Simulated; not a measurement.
# O7Bi2Ge2, a composed functional: a self-consistent calculation at fixed positions

Program: an electronic-structure code (development build), plane waves with its own PAW datasets. The cell is a known structure type with other elements put in, then strained and with its atoms displaced. It was generated, and needn't be a real material.

## Input

Lengths are in Å, energies in eV and positions fractional. Keys for the starting density, mixing and convergence are left out.

```yaml
crystal:
  lattice:
    - [-3.443897, 0.02403, 4.617365]
    - [1.059321, -4.997839, -0.032258]
    - [3.403295, 0.02591, 4.586681]
  atoms:
    - { symbol: O, position: [0.989418, 0.049012, 0.969918] }
    - { symbol: O, position: [0.63558, 0.771395, 0.413523] }
    - { symbol: O, position: [0.408786, 0.199472, 0.597006] }
    - { symbol: O, position: [0.948912, 0.293513, 0.364919] }
    - { symbol: O, position: [0.410919, 0.742434, 0.875751] }
    - { symbol: O, position: [0.088128, 0.67932, 0.637302] }
    - { symbol: O, position: [0.603996, 0.28038, 0.062994] }
    - { symbol: Bi, position: [0.300897, 0.552575, 0.312331] }
    - { symbol: Bi, position: [0.704786, 0.507363, 0.692143] }
    - { symbol: Ge, position: [0.785152, 0.108336, 0.212881] }
    - { symbol: Ge, position: [0.202632, 0.912237, 0.774335] }
kpoints:
  mp_grid: { grid: [4, 4, 4], shift: [0.0, 0.0, 0.5] }
magnetization:
  spin_polarized: false
scf:
  occupations: { method: fermi_dirac, width: 0.0213 }
  lower_state_search: "off"
hamiltonian:
  pseudopotentials: { kind: paw }
  xc:
    exchange: { pbe: { weight: 1.0, kappa: 0.801, mu: 0.1927 } }
    correlation: pbesol
basis:
  ecutwfc: 420
```

## Result

- Free energy: -37271.4168 eV per cell, -3388.3106 eV per atom (its zero depends on the PAW datasets)
- Energy extrapolated to zero smearing: -37271.4168 eV per cell
- Valence electrons: 100
- k-points at the start of the run: 32
- Spin: not polarised

Electrons near each atom are the smooth valence density's integral over a sphere (radii in Å: O 0.95, Bi 1.40, Ge 1.40). The spheres may overlap, only waves up to 11 Å⁻¹ are summed, and the values aren't ionic charges.

| Atom | Electrons |
|---|---|
| O 1 | 6.00 |
| O 2 | 5.72 |
| O 3 | 5.71 |
| O 4 | 5.79 |
| O 5 | 5.75 |
| O 6 | 5.92 |
| O 7 | 5.73 |
| Bi 8 | 12.71 |
| Bi 9 | 12.83 |
| Ge 10 | 15.09 |
| Ge 11 | 15.45 |

Long-wave Fourier components of the smooth valence density, as its integral over the cell times exp(-iG·r), in electrons:

| h k l | d, Å | Re | Im |
|---|---|---|---|
| 1 0 0 | 5.433 | -2.97 | 1.19 |
| 0 0 1 | 5.399 | -6.12 | 3.53 |
| 0 1 0 | 4.998 | -0.47 | 1.18 |
| 1 0 1 | 4.602 | 14.7 | 1.56 |
| 1 -1 0 | 4.046 | -7.01 | 1.97 |
| 0 1 1 | 4.002 | -2.10 | -3.34 |
| 0 1 -1 | 3.405 | 29.2 | -5.77 |
| 1 -1 1 | 3.404 | 38.0 | 3.31 |
| 1 1 0 | 3.395 | 26.8 | -3.56 |
| 1 1 1 | 3.367 | 37.0 | -1.92 |
| 1 0 -1 | 3.349 | -11.4 | 2.28 |
| 1 -1 -1 | 3.094 | -37.5 | -1.54 |
| 2 0 1 | 2.796 | 16.0 | 2.62 |
| 1 0 2 | 2.782 | 8.23 | 4.34 |

This state isn't known to be the ground state.
